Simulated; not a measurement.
# Cr4Ag4Si4, LDA with spin-orbit coupling: a self-consistent calculation at fixed positions

Program: an electronic-structure code (development build), plane waves with its own PAW datasets. The cell is a known structure type with other elements put in, at an estimated volume. It was generated, and needn't be a real material.

## Input

Lengths are in Å, energies in eV and positions fractional. Keys for the starting density, mixing and convergence are left out.

```yaml
crystal:
  lattice:
    - [6.461745, 0.0, 0.0]
    - [0.0, 3.97457, 0.0]
    - [0.0, 0.0, 7.051072]
  atoms:
    - { symbol: Cr, position: [0.1599, 0.25, 0.0624] }
    - { symbol: Cr, position: [0.3401, 0.75, 0.5624] }
    - { symbol: Cr, position: [0.6599, 0.25, 0.4376] }
    - { symbol: Cr, position: [0.8401, 0.75, 0.9376] }
    - { symbol: Ag, position: [0.0044, 0.25, 0.685] }
    - { symbol: Ag, position: [0.4956, 0.75, 0.185] }
    - { symbol: Ag, position: [0.5044, 0.25, 0.815] }
    - { symbol: Ag, position: [0.9956, 0.75, 0.315] }
    - { symbol: Si, position: [0.2627, 0.25, 0.3656] }
    - { symbol: Si, position: [0.2373, 0.75, 0.8656] }
    - { symbol: Si, position: [0.7627, 0.25, 0.1344] }
    - { symbol: Si, position: [0.7373, 0.75, 0.6344] }
kpoints:
  mp_grid: { grid: [3, 5, 3], shift: [0.5, 0.0, 0.5] }
magnetization:
  noncollinear: true
  spin_orbit: true
scf:
  occupations: { method: fermi_dirac }
hamiltonian:
  pseudopotentials: { kind: paw_fr }
  xc: lda
basis:
  ecutwfc: 420
```

## Result

- Free energy: -45564.1880 eV per cell, -3797.0157 eV per atom (its zero depends on the PAW datasets)
- Energy extrapolated to zero smearing: -45563.9218 eV per cell
- Valence electrons: 148
- k-points at the start of the run: 12
- Spin: spinor wavefunctions, with every site's spin moment under 0.01 μB

Electrons near each atom are the smooth valence density's integral over a sphere (radii in Å: Cr 1.40, Ag 1.40, Si 1.40). The spheres may overlap, only waves up to 11 Å⁻¹ are summed, and the values aren't ionic charges.

| Atom | Electrons |
|---|---|
| Cr 1 | 13.55 |
| Cr 2 | 13.55 |
| Cr 3 | 13.55 |
| Cr 4 | 13.55 |
| Ag 5 | 18.19 |
| Ag 6 | 18.19 |
| Ag 7 | 18.19 |
| Ag 8 | 18.19 |
| Si 9 | 3.66 |
| Si 10 | 3.66 |
| Si 11 | 3.66 |
| Si 12 | 3.66 |

Long-wave Fourier components of the smooth valence density, as its integral over the cell times exp(-iG·r), in electrons:

| h k l | d, Å | Re | Im |
|---|---|---|---|
| 1 0 1 | 4.764 | -1.38 | 0.00 |
| 1 0 -1 | 4.764 | -1.38 | 0.00 |
| 0 0 2 | 3.526 | -9.74 | 0.00 |
| 0 1 1 | 3.462 | 30.4 | 0.00 |
| 0 1 -1 | 3.462 | -30.4 | 0.00 |
| 2 0 0 | 3.231 | 31.0 | 0.00 |
| 1 0 2 | 3.095 | -19.2 | 0.00 |
| 1 0 -2 | 3.095 | 19.2 | 0.00 |
| 1 1 1 | 3.052 | -26.1 | 0.00 |
| 1 1 -1 | 3.052 | -26.1 | 0.00 |
| 1 -1 1 | 3.052 | 26.1 | 0.00 |
| 1 -1 -1 | 3.052 | 26.1 | 0.00 |
| 2 0 1 | 2.937 | -9.92 | 0.00 |
| 2 0 -1 | 2.937 | 9.92 | 0.00 |

A later search on this cell and these settings reached a lower state, so the state above isn't the ground state.
